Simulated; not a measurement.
# MnAl2, a composed functional: a self-consistent calculation at fixed positions

Program: an electronic-structure code (development build), plane waves with its own PAW datasets. The cell is a known structure type with other elements put in, at an estimated volume. It was generated, and needn't be a real material.

## Input

Lengths are in Å, energies in eV and positions fractional. Keys for the starting density, mixing and convergence are left out.

```yaml
crystal:
  lattice:
    - [3.077141, 0.0, 0.0]
    - [-1.53857, 2.664885, 0.0]
    - [0.0, 0.0, 5.342708]
  atoms:
    - { symbol: Mn, position: [0.0, 0.0, 0.0], spin: 4.5 }
    - { symbol: Al, position: [0.33333, 0.66667, 0.2491] }
    - { symbol: Al, position: [0.66667, 0.33333, 0.7509] }
kpoints:
  mp_grid: { grid: [7, 7, 4], shift: [0, 0, 0] }
magnetization:
  spin_polarized: true
scf:
  occupations: { method: fermi_dirac }
hamiltonian:
  pseudopotentials: { kind: paw }
  xc:
    exchange: pbe
    correlation: pbe
    exx: [{ coeff: 0.366, omega: 0.598 }, { coeff: 0.033 }]
basis:
  ecutwfc: 420
```

## Result

- Free energy: -4970.1553 eV per cell, -1656.7184 eV per atom (its zero depends on the PAW datasets)
- Energy extrapolated to zero smearing: -4970.1368 eV per cell
- Valence electrons: 21
- k-points at the start of the run: 28
- Spin: collinear
- Total spin moment of the cell: about 1.8 μB

Electrons near each atom are the smooth valence density's integral over a sphere (radii in Å: Mn 1.40, Al 1.40). The spheres may overlap, only waves up to 11 Å⁻¹ are summed, and the values aren't ionic charges. The spin moments are the program's own, from other spheres that don't overlap.

| Atom | Electrons | Spin moment, μB |
|---|---|---|
| Mn 1 | 15.44 | 1.87 |
| Al 2 | 2.60 | -0.04 |
| Al 3 | 2.60 | -0.04 |

Long-wave Fourier components of the smooth valence density, as its integral over the cell times exp(-iG·r), in electrons:

| h k l | d, Å | Re | Im |
|---|---|---|---|
| 0 0 1 | 5.343 | 13.4 | 0.00 |
| 0 0 2 | 2.671 | 9.06 | 0.00 |
| 0 1 0 | 2.665 | 9.56 | 0.00 |
| 1 0 0 | 2.665 | 9.56 | 0.00 |
| 1 -1 0 | 2.665 | 9.56 | 0.00 |
| 0 1 1 | 2.385 | 8.87 | 0.00 |
| 0 1 -1 | 2.385 | 8.69 | 0.00 |
| 1 0 1 | 2.385 | 8.69 | 0.00 |
| 1 0 -1 | 2.385 | 8.87 | 0.00 |
| 1 -1 1 | 2.385 | 8.87 | 0.00 |
| 1 -1 -1 | 2.385 | 8.69 | 0.00 |
| 0 1 2 | 1.887 | 7.00 | 0.00 |
| 0 1 -2 | 1.887 | 6.78 | 0.00 |
| 1 0 2 | 1.887 | 6.78 | 0.00 |

This state isn't known to be the ground state.
